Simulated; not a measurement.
# Yb4Mg4Pd4, a composed functional: a self-consistent calculation at fixed positions

Program: an electronic-structure code (development build), plane waves with its own PAW datasets. The cell is strained, with displaced atoms. It was generated, and needn't be a real material.

## Input

Lengths are in Å, energies in eV and positions fractional. Keys for the starting density, mixing and convergence are left out.

```yaml
crystal:
  lattice:
    - [7.25603, 0.002241, -0.009211]
    - [0.001303, 4.307674, -0.001329]
    - [-0.01074, -0.002664, 8.72418]
  atoms:
    - { symbol: Yb, position: [0.021023, 0.265303, 0.663375] }
    - { symbol: Yb, position: [0.469594, 0.835046, 0.164565] }
    - { symbol: Yb, position: [0.57225, 0.236135, 0.828979] }
    - { symbol: Yb, position: [0.971662, 0.795208, 0.345193] }
    - { symbol: Mg, position: [0.131583, 0.238457, 0.044958] }
    - { symbol: Mg, position: [0.366227, 0.74645, 0.547104] }
    - { symbol: Mg, position: [0.627691, 0.243467, 0.44635] }
    - { symbol: Mg, position: [0.864982, 0.799258, 0.950258] }
    - { symbol: Pd, position: [0.275261, 0.286281, 0.368772] }
    - { symbol: Pd, position: [0.252656, 0.769897, 0.876604] }
    - { symbol: Pd, position: [0.746684, 0.165377, 0.117629] }
    - { symbol: Pd, position: [0.7161, 0.802752, 0.617911] }
kpoints:
  mp_grid: { grid: [3, 4, 2], shift: [0.5, 0.5, 0.0] }
magnetization:
  spin_polarized: false
scf:
  occupations: { method: fermi_dirac }
  lower_state_search: standard
hamiltonian:
  pseudopotentials: { kind: paw }
  xc: { exchange: r2scan, correlation: pbesol }
basis:
  ecutwfc: 500
```

## Result

- Free energy: -90964.0377 eV per cell, -7580.3365 eV per atom (its zero depends on the PAW datasets)
- Energy extrapolated to zero smearing: -90963.7910 eV per cell
- Valence electrons: 208
- k-points at the start of the run: 12
- Spin: not polarised

Electrons near each atom are the smooth valence density's integral over a sphere (radii in Å: Yb 1.40, Mg 1.40, Pd 1.40). The spheres may overlap, only waves up to 11 Å⁻¹ are summed, and the values aren't ionic charges.

| Atom | Electrons |
|---|---|
| Yb 1 | 21.97 |
| Yb 2 | 22.12 |
| Yb 3 | 22.04 |
| Yb 4 | 21.98 |
| Mg 5 | 8.96 |
| Mg 6 | 9.03 |
| Mg 7 | 9.09 |
| Mg 8 | 9.17 |
| Pd 9 | 17.36 |
| Pd 10 | 17.29 |
| Pd 11 | 17.50 |
| Pd 12 | 17.42 |

Long-wave Fourier components of the smooth valence density, as its integral over the cell times exp(-iG·r), in electrons:

| h k l | d, Å | Re | Im |
|---|---|---|---|
| 0 0 1 | 8.724 | -1.38 | 0.46 |
| 1 0 0 | 7.256 | -4.93 | 6.22 |
| 1 0 -1 | 5.585 | -9.50 | -0.29 |
| 1 0 1 | 5.572 | -21.7 | 3.56 |
| 0 0 2 | 4.362 | -7.47 | 1.12 |
| 0 1 0 | 4.308 | 29.2 | -2.18 |
| 0 1 -1 | 3.863 | -3.46 | 9.26 |
| 0 1 1 | 3.861 | 26.6 | -11.4 |
| 1 0 -2 | 3.743 | -23.0 | -3.37 |
| 1 0 2 | 3.734 | 28.1 | 3.08 |
| 1 1 0 | 3.705 | -0.89 | 13.8 |
| 1 -1 0 | 3.703 | -11.2 | 14.9 |
| 2 0 0 | 3.628 | 8.15 | -7.50 |
| 1 1 -1 | 3.413 | 8.20 | -9.51 |

This state isn't known to be the ground state.
